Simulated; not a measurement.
# PrSi2Au2, PBE: a self-consistent calculation at fixed positions

Program: an electronic-structure code (development build), plane waves with its own PAW datasets. The cell is strained, with displaced atoms. It was generated, and needn't be a real material.

## Input

Lengths are in Å, energies in eV and positions fractional. Keys for the starting density, mixing and convergence are left out.

```yaml
crystal:
  lattice:
    - [0.040376, 4.224362, 0.035401]
    - [4.273772, 0.040376, 0.006204]
    - [2.149728, 2.090452, -4.978554]
  atoms:
    - { symbol: Pr, position: [0.010866, 0.98833, 0.023969] }
    - { symbol: Si, position: [0.415998, 0.387759, 0.223915] }
    - { symbol: Si, position: [0.584637, 0.631038, 0.804809] }
    - { symbol: Au, position: [0.723517, 0.237886, 0.482094] }
    - { symbol: Au, position: [0.232391, 0.711273, 0.535706] }
kpoints:
  mp_grid: { grid: [5, 5, 4], shift: [0.0, 0.0, 0.5] }
magnetization:
  spin_polarized: false
scf:
  occupations: { method: fermi_dirac }
  lower_state_search: "off"
hamiltonian:
  pseudopotentials: { kind: paw }
  xc: pbe
basis:
  ecutwfc: 420
```

## Result

- Free energy: -34506.5482 eV per cell, -6901.3096 eV per atom (its zero depends on the PAW datasets)
- Energy extrapolated to zero smearing: -34506.3365 eV per cell
- Valence electrons: 59
- k-points at the start of the run: 50
- Spin: not polarised

Electrons near each atom are the smooth valence density's integral over a sphere (radii in Å: Pr 1.40, Si 1.40, Au 1.40). The spheres may overlap, only waves up to 11 Å⁻¹ are summed, and the values aren't ionic charges.

| Atom | Electrons |
|---|---|
| Pr 1 | 10.46 |
| Si 2 | 3.98 |
| Si 3 | 3.81 |
| Au 4 | 18.15 |
| Au 5 | 18.06 |

Long-wave Fourier components of the smooth valence density, as its integral over the cell times exp(-iG·r), in electrons:

| h k l | d, Å | Re | Im |
|---|---|---|---|
| 0 0 1 | 4.999 | -20.5 | 0.21 |
| 0 1 0 | 3.933 | 2.50 | 0.36 |
| 0 1 1 | 3.925 | 1.99 | -0.36 |
| 1 0 0 | 3.914 | 3.52 | -0.65 |
| 1 0 1 | 3.867 | 10.2 | -0.95 |
| 1 1 1 | 3.033 | -15.0 | -6.86 |
| 1 -1 0 | 2.976 | -15.7 | -0.18 |
| 1 0 -1 | 2.638 | 1.93 | -0.16 |
| 0 1 -1 | 2.631 | 10.0 | 2.14 |
| 0 1 2 | 2.624 | 9.82 | -0.82 |
| 1 1 0 | 2.609 | 24.3 | 5.99 |
| 1 0 2 | 2.595 | -2.61 | -1.90 |
| 1 1 2 | 2.577 | 23.4 | 2.26 |
| 1 -1 -1 | 2.568 | 24.8 | 0.83 |

This state isn't known to be the ground state.
